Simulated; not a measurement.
# Sr3As3Na3, r2SCAN: a self-consistent calculation at fixed positions

Program: an electronic-structure code (development build), plane waves with its own PAW datasets. The cell is strained, with displaced atoms. It was generated, and needn't be a real material.

## Input

Lengths are in Å, energies in eV and positions fractional. Keys for the starting density, mixing and convergence are left out.

```yaml
crystal:
  lattice:
    - [3.961606, 6.875083, -0.002778]
    - [-3.937425, 6.861122, -0.010067]
    - [0.004269, -0.004343, 4.657678]
  atoms:
    - { symbol: Sr, position: [0.567125, 0.383177, 0.443281] }
    - { symbol: Sr, position: [0.465379, 0.001426, 0.56745] }
    - { symbol: Sr, position: [0.992275, 0.561976, 0.442907] }
    - { symbol: As, position: [0.992771, 0.029249, 0.580207] }
    - { symbol: As, position: [0.329755, 0.340415, 0.975739] }
    - { symbol: As, position: [0.660822, 0.671794, 0.968134] }
    - { symbol: Na, position: [0.267338, 0.727589, 0.002895] }
    - { symbol: Na, position: [0.74846, 0.001129, 0.971044] }
    - { symbol: Na, position: [0.976785, 0.235683, 0.04297] }
kpoints:
  mp_grid: { grid: [3, 3, 4], shift: [0.0, 0.0, 0.5] }
magnetization:
  spin_polarized: false
scf:
  occupations: { method: fermi_dirac }
  lower_state_search: "off"
hamiltonian:
  pseudopotentials: { kind: paw }
  xc: r2scan
basis:
  ecutwfc: 500
```

## Result

- Free energy: -29732.9843 eV per cell, -3303.6649 eV per atom (its zero depends on the PAW datasets)
- Energy extrapolated to zero smearing: -29732.9843 eV per cell
- Valence electrons: 102
- k-points at the start of the run: 18
- Spin: not polarised

Electrons near each atom are the smooth valence density's integral over a sphere (radii in Å: Sr 1.40, As 1.40, Na 1.40). The spheres may overlap, only waves up to 11 Å⁻¹ are summed, and the values aren't ionic charges.

| Atom | Electrons |
|---|---|
| Sr 1 | 8.04 |
| Sr 2 | 8.04 |
| Sr 3 | 7.98 |
| As 4 | 14.02 |
| As 5 | 14.15 |
| As 6 | 14.08 |
| Na 7 | 8.32 |
| Na 8 | 8.39 |
| Na 9 | 8.37 |

Long-wave Fourier components of the smooth valence density, as the integral over the cell of the density times exp(-iG·r), in electrons:

| h k l | d, Å | Re | Im |
|---|---|---|---|
| 1 1 0 | 6.868 | 2.43 | 2.20 |
| 1 0 0 | 6.858 | -0.28 | 3.49 |
| 0 1 0 | 6.837 | 2.02 | -4.57 |
| 0 0 1 | 4.658 | 17.7 | 7.92 |
| 2 1 0 | 3.967 | 24.4 | -9.90 |
| 1 2 0 | 3.955 | 22.6 | -3.20 |
| 1 -1 0 | 3.950 | 18.9 | 11.3 |
| 1 1 -1 | 3.858 | -7.33 | -0.88 |
| 1 0 1 | 3.854 | -11.6 | -2.28 |
| 0 1 -1 | 3.854 | -9.35 | -6.46 |
| 1 0 -1 | 3.852 | -10.8 | -0.47 |
| 1 1 1 | 3.852 | -7.59 | 0.38 |
| 0 1 1 | 3.845 | -13.1 | 14.6 |
| 2 2 0 | 3.434 | 6.21 | -3.62 |

This state isn't known to be the ground state.
